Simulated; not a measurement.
# CaPb3, HSE06: a self-consistent calculation at fixed positions

Program: an electronic-structure code (development build), plane waves with its own PAW datasets. The cell is strained, with displaced atoms. It was generated, and needn't be a real material.

## Input

Lengths are in Å, energies in eV and positions fractional. Keys for the starting density, mixing and convergence are left out.

```yaml
crystal:
  lattice:
    - [4.768671, 0.084908, 0.018464]
    - [0.084908, 4.916451, 0.015912]
    - [0.018464, 0.015912, 4.923024]
  atoms:
    - { symbol: Ca, position: [0.013752, 0.98514, 0.993115] }
    - { symbol: Pb, position: [0.990033, 0.494673, 0.485415] }
    - { symbol: Pb, position: [0.475174, 0.980717, 0.4941] }
    - { symbol: Pb, position: [0.496737, 0.506823, 0.011069] }
kpoints:
  mp_grid: { grid: [2, 2, 2], shift: [0, 0, 0] }
magnetization:
  spin_polarized: false
scf:
  occupations: { method: cold, width: 0.0832 }
hamiltonian:
  pseudopotentials: { kind: paw }
  xc: hse06
basis:
  ecutwfc: 420
```

## Result

The hybrid ran on the mesh above. Its free energy and density were then corrected to a 4×4×4 mesh, by adding the change that a PBE run showed between the two meshes.

- Free energy: -37548.8576 eV per cell, -9387.2144 eV per atom (its zero depends on the PAW datasets)
- Valence electrons: 52
- k-points at the start of the run: 8
- Spin: not polarised

Electrons near each atom are the smooth valence density's integral over a sphere (radii in Å: Ca 1.40, Pb 1.40). The spheres may overlap, only waves up to 11 Å⁻¹ are summed, and the values aren't ionic charges.

| Atom | Electrons |
|---|---|
| Ca 1 | 8.39 |
| Pb 2 | 12.02 |
| Pb 3 | 12.05 |
| Pb 4 | 12.04 |

Long-wave Fourier components of the smooth valence density, as its integral over the cell times exp(-iG·r), in electrons:

| h k l | d, Å | Re | Im |
|---|---|---|---|
| 0 0 1 | 4.923 | -3.15 | -1.83 |
| 0 1 0 | 4.914 | -3.24 | 2.14 |
| 1 0 0 | 4.766 | -3.09 | -1.87 |
| 0 1 1 | 3.489 | -2.42 | 1.54 |
| 1 1 0 | 3.483 | -2.06 | -3.36 |
| 0 1 -1 | 3.467 | -2.43 | -1.13 |
| 1 0 1 | 3.437 | -2.47 | 0.47 |
| 1 0 -1 | 3.412 | -2.46 | -0.30 |
| 1 -1 0 | 3.363 | -2.49 | -1.10 |
| 1 1 1 | 2.857 | 26.1 | 3.12 |
| 1 1 -1 | 2.830 | 26.1 | 1.83 |
| 1 -1 1 | 2.778 | 25.6 | 0.58 |
| 1 -1 -1 | 2.776 | 25.5 | -0.68 |
| 0 0 2 | 2.461 | 22.0 | 1.01 |

This state isn't known to be the ground state.
